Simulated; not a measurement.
# NiF6Pt, r2SCAN: a self-consistent calculation at fixed positions

Program: an electronic-structure code (development build), plane waves with its own PAW datasets. The cell is a slab in vacuum. It was generated, and needn't be a real material.

## Input

Lengths are in Å, energies in eV and positions fractional. Keys for the starting density, mixing and convergence are left out.

```yaml
crystal:
  lattice:
    - [5.10784, 0.0, 0.0]
    - [2.44626, 4.457618, 0.0]
    - [0.0, 0.0, 12.78842]
  atoms:
    - { symbol: Ni, position: [0.577888, 0.536902, 0.023048] }
    - { symbol: F, position: [0.508397, 0.231426, 0.139915] }
    - { symbol: F, position: [0.897641, 0.508644, 0.137391] }
    - { symbol: F, position: [0.256638, 0.913549, 0.141486] }
    - { symbol: F, position: [0.903507, 0.209337, 0.320462] }
    - { symbol: F, position: [0.536929, 0.934058, 0.308375] }
    - { symbol: F, position: [0.22427, 0.539369, 0.313209] }
    - { symbol: Pt, position: [0.195746, 0.25257, 0.22947] }
kpoints:
  mp_grid: { grid: [4, 4, 1], shift: [0.0, 0.5, 0.0] }
magnetization:
  spin_polarized: true
scf:
  occupations: { method: fermi_dirac }
hamiltonian:
  pseudopotentials: { kind: paw }
  xc: r2scan
basis:
  ecutwfc: 500
```

## Result

- Free energy: -23230.9413 eV per cell, -2903.8677 eV per atom (its zero depends on the PAW datasets)
- Energy extrapolated to zero smearing: -23230.8440 eV per cell
- Valence electrons: 78
- k-points at the start of the run: 8
- Spin: collinear
- Total spin moment of the cell: about 2.0 μB

Electrons near each atom are the smooth valence density's integral over a sphere (radii in Å: Ni 1.38, F 0.96, Pt 1.40). The spheres may overlap, only waves up to 11 Å⁻¹ are summed, and the values aren't ionic charges. The spin moments are the program's own, from other spheres that don't overlap.

| Atom | Electrons | Spin moment, μB |
|---|---|---|
| Ni 1 | 16.64 | 1.22 |
| F 2 | 6.71 | 0.03 |
| F 3 | 6.77 | 0.04 |
| F 4 | 6.71 | 0.03 |
| F 5 | 6.61 | 0.09 |
| F 6 | 6.62 | 0.06 |
| F 7 | 6.67 | 0.11 |
| Pt 8 | 17.56 | 0.21 |

Long-wave Fourier components of the smooth valence density, as its integral over the cell times exp(-iG·r), in electrons:

| h k l | d, Å | Re | Im |
|---|---|---|---|
| 0 0 1 | 12.788 | 24.4 | -55.1 |
| 0 0 2 | 6.394 | -16.8 | -14.2 |
| 1 0 0 | 4.478 | -10.5 | -8.94 |
| 0 1 0 | 4.458 | -14.0 | -14.7 |
| 1 1 0 | 4.386 | -4.75 | -16.1 |
| 0 0 3 | 4.263 | 9.76 | 3.12 |
| 1 0 1 | 4.226 | -28.1 | 3.39 |
| 1 0 -1 | 4.226 | 0.23 | 5.57 |
| 0 1 1 | 4.209 | -31.4 | 2.25 |
| 0 1 -1 | 4.209 | 1.06 | -0.05 |
| 1 1 1 | 4.148 | 1.15 | 1.12 |
| 1 1 -1 | 4.148 | 14.5 | -25.8 |
| 1 0 2 | 3.668 | -17.6 | 23.8 |
| 1 0 -2 | 3.668 | -12.9 | 14.6 |

This state isn't known to be the ground state.
